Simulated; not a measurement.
# Ba6N4Ge4, a composed functional: a self-consistent calculation at fixed positions

Program: an electronic-structure code (development build), plane waves with its own PAW datasets. The cell matches entry 1005031 of the Crystallography Open Database, at 1.005 times its volume per atom.

## Input

Lengths are in Å, energies in eV and positions fractional. Keys for the starting density, mixing and convergence are left out.

```yaml
crystal:
  lattice:
    - [9.63467005, 0.0, 0.0]
    - [0.0, 4.0529394, 0.0]
    - [-4.05574378, 0.0, 9.30402287]
  atoms:
    - { symbol: Ba, position: [0.0287, 0.25, 0.1739] }
    - { symbol: Ba, position: [0.9713, 0.75, 0.8261] }
    - { symbol: "N", position: [0.0715, 0.25, 0.6764] }
    - { symbol: "N", position: [0.9285, 0.75, 0.3236] }
    - { symbol: "N", position: [0.183, 0.25, 0.0003] }
    - { symbol: "N", position: [0.817, 0.75, 0.9997] }
    - { symbol: Ge, position: [0.2468, 0.25, 0.8472] }
    - { symbol: Ge, position: [0.7532, 0.75, 0.1528] }
    - { symbol: Ge, position: [0.4218, 0.25, 0.4455] }
    - { symbol: Ge, position: [0.5782, 0.75, 0.5545] }
    - { symbol: Ba, position: [0.6143, 0.25, 0.8558] }
    - { symbol: Ba, position: [0.3857, 0.75, 0.1442] }
    - { symbol: Ba, position: [0.8123, 0.25, 0.4416] }
    - { symbol: Ba, position: [0.1877, 0.75, 0.5584] }
kpoints:
  mp_grid: { grid: [2, 5, 2], shift: [0.5, 0.5, 0.0] }
magnetization:
  spin_polarized: false
scf:
  occupations: { method: fermi_dirac }
  lower_state_search: "off"
hamiltonian:
  pseudopotentials: { kind: paw }
  xc: { exchange: r2scan, correlation: pbe }
basis:
  ecutwfc: 500
```

## Result

- Free energy: -54543.0140 eV per cell, -3895.9296 eV per atom (its zero depends on the PAW datasets)
- Energy extrapolated to zero smearing: -54542.9538 eV per cell
- Valence electrons: 136
- k-points at the start of the run: 6
- Spin: not polarised

Electrons near each atom are the smooth valence density's integral over a sphere (radii in Å: Ba 1.40, N 1.02, Ge 1.40). The spheres may overlap, only waves up to 11 Å⁻¹ are summed, and the values aren't ionic charges.

| Atom | Electrons |
|---|---|
| Ba 1 | 7.41 |
| Ba 2 | 7.41 |
| N 3 | 4.83 |
| N 4 | 4.83 |
| N 5 | 4.82 |
| N 6 | 4.82 |
| Ge 7 | 13.49 |
| Ge 8 | 13.49 |
| Ge 9 | 12.93 |
| Ge 10 | 12.93 |
| Ba 11 | 7.37 |
| Ba 12 | 7.37 |
| Ba 13 | 7.39 |
| Ba 14 | 7.39 |

Long-wave Fourier components of the smooth valence density, as its integral over the cell times exp(-iG·r), in electrons:

| h k l | d, Å | Re | Im |
|---|---|---|---|
| 0 0 1 | 9.304 | -2.01 | 0.00 |
| 1 0 0 | 8.832 | 0.38 | 0.00 |
| 1 0 -1 | 8.263 | 0.76 | 0.00 |
| 1 0 1 | 5.415 | 30.9 | 0.00 |
| 1 0 -2 | 5.027 | -27.7 | 0.00 |
| 2 0 -1 | 4.801 | -42.6 | 0.00 |
| 0 0 2 | 4.652 | 13.1 | 0.00 |
| 2 0 0 | 4.416 | -6.26 | 0.00 |
| 2 0 -2 | 4.131 | 11.2 | 0.00 |
| 0 1 1 | 3.716 | 13.0 | 0.00 |
| 0 1 -1 | 3.716 | -13.0 | 0.00 |
| 1 1 0 | 3.684 | -29.6 | 0.00 |
| 1 -1 0 | 3.684 | 29.6 | 0.00 |
| 1 1 -1 | 3.639 | -11.8 | 0.00 |

This state isn't known to be the ground state.
